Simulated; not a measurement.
# Pb2Cd6, HSE06: a self-consistent calculation at fixed positions

Program: an electronic-structure code (development build), plane waves with its own PAW datasets. The cell is a known structure type with other elements put in, then strained and with its atoms displaced. It was generated, and needn't be a real material.

## Input

Lengths are in Å, energies in eV and positions fractional. Keys for the starting density, mixing and convergence are left out.

```yaml
crystal:
  lattice:
    - [3.736679, 0.003056, -0.037899]
    - [1.863415, -5.829065, 0.029496]
    - [0.09518, 0.075511, -9.331687]
  atoms:
    - { symbol: Pb, position: [0.738757, 0.507868, 0.745018] }
    - { symbol: Pb, position: [0.264697, 0.490026, 0.241955] }
    - { symbol: Cd, position: [0.414917, 0.132886, 0.745459] }
    - { symbol: Cd, position: [0.578614, 0.845415, 0.246249] }
    - { symbol: Cd, position: [0.126008, 0.733952, 0.947228] }
    - { symbol: Cd, position: [0.83986, 0.261561, 0.440696] }
    - { symbol: Cd, position: [0.860711, 0.257455, 0.061085] }
    - { symbol: Cd, position: [0.147386, 0.723945, 0.551735] }
kpoints:
  mp_grid: { grid: [3, 2, 1], shift: [0, 0, 0] }
magnetization:
  spin_polarized: false
scf:
  occupations: { method: methfessel_paxton, width: 0.0831 }
hamiltonian:
  pseudopotentials: { kind: paw }
  xc: hse06
basis:
  ecutwfc: 420
```

## Result

The hybrid ran on the mesh above. Its free energy and density were then corrected to a 5×3×2 mesh, by adding the change that a PBE run showed between the two meshes.

- Free energy: -73366.7954 eV per cell, -9170.8494 eV per atom (its zero depends on the PAW datasets)
- Valence electrons: 148
- k-points at the start of the run: 4
- Spin: not polarised

Electrons near each atom are the smooth valence density's integral over a sphere (radii in Å: Pb 1.40, Cd 1.40). The spheres may overlap, only waves up to 11 Å⁻¹ are summed, and the values aren't ionic charges.

| Atom | Electrons |
|---|---|
| Pb 1 | 12.18 |
| Pb 2 | 12.23 |
| Cd 3 | 18.67 |
| Cd 4 | 18.71 |
| Cd 5 | 18.67 |
| Cd 6 | 18.66 |
| Cd 7 | 18.69 |
| Cd 8 | 18.68 |

Long-wave Fourier components of the smooth valence density, as its integral over the cell times exp(-iG·r), in electrons:

| h k l | d, Å | Re | Im |
|---|---|---|---|
| 0 0 1 | 9.329 | 0.04 | -1.77 |
| 0 1 0 | 5.830 | -7.98 | 1.08 |
| 0 1 -1 | 4.981 | -0.92 | -0.32 |
| 0 1 1 | 4.908 | 3.11 | 1.88 |
| 0 0 2 | 4.665 | -3.58 | -3.55 |
| 0 1 -2 | 3.672 | -4.60 | -0.17 |
| 0 1 2 | 3.614 | -5.76 | 1.40 |
| 1 0 0 | 3.559 | 9.56 | 0.99 |
| 1 1 0 | 3.557 | 15.7 | 0.89 |
| 1 0 1 | 3.353 | 16.0 | 0.10 |
| 1 1 1 | 3.339 | -9.57 | -3.08 |
| 1 1 -1 | 3.307 | 6.40 | 3.02 |
| 1 0 -1 | 3.299 | -10.3 | -0.43 |
| 0 0 3 | 3.110 | -0.88 | -2.05 |

This state isn't known to be the ground state.
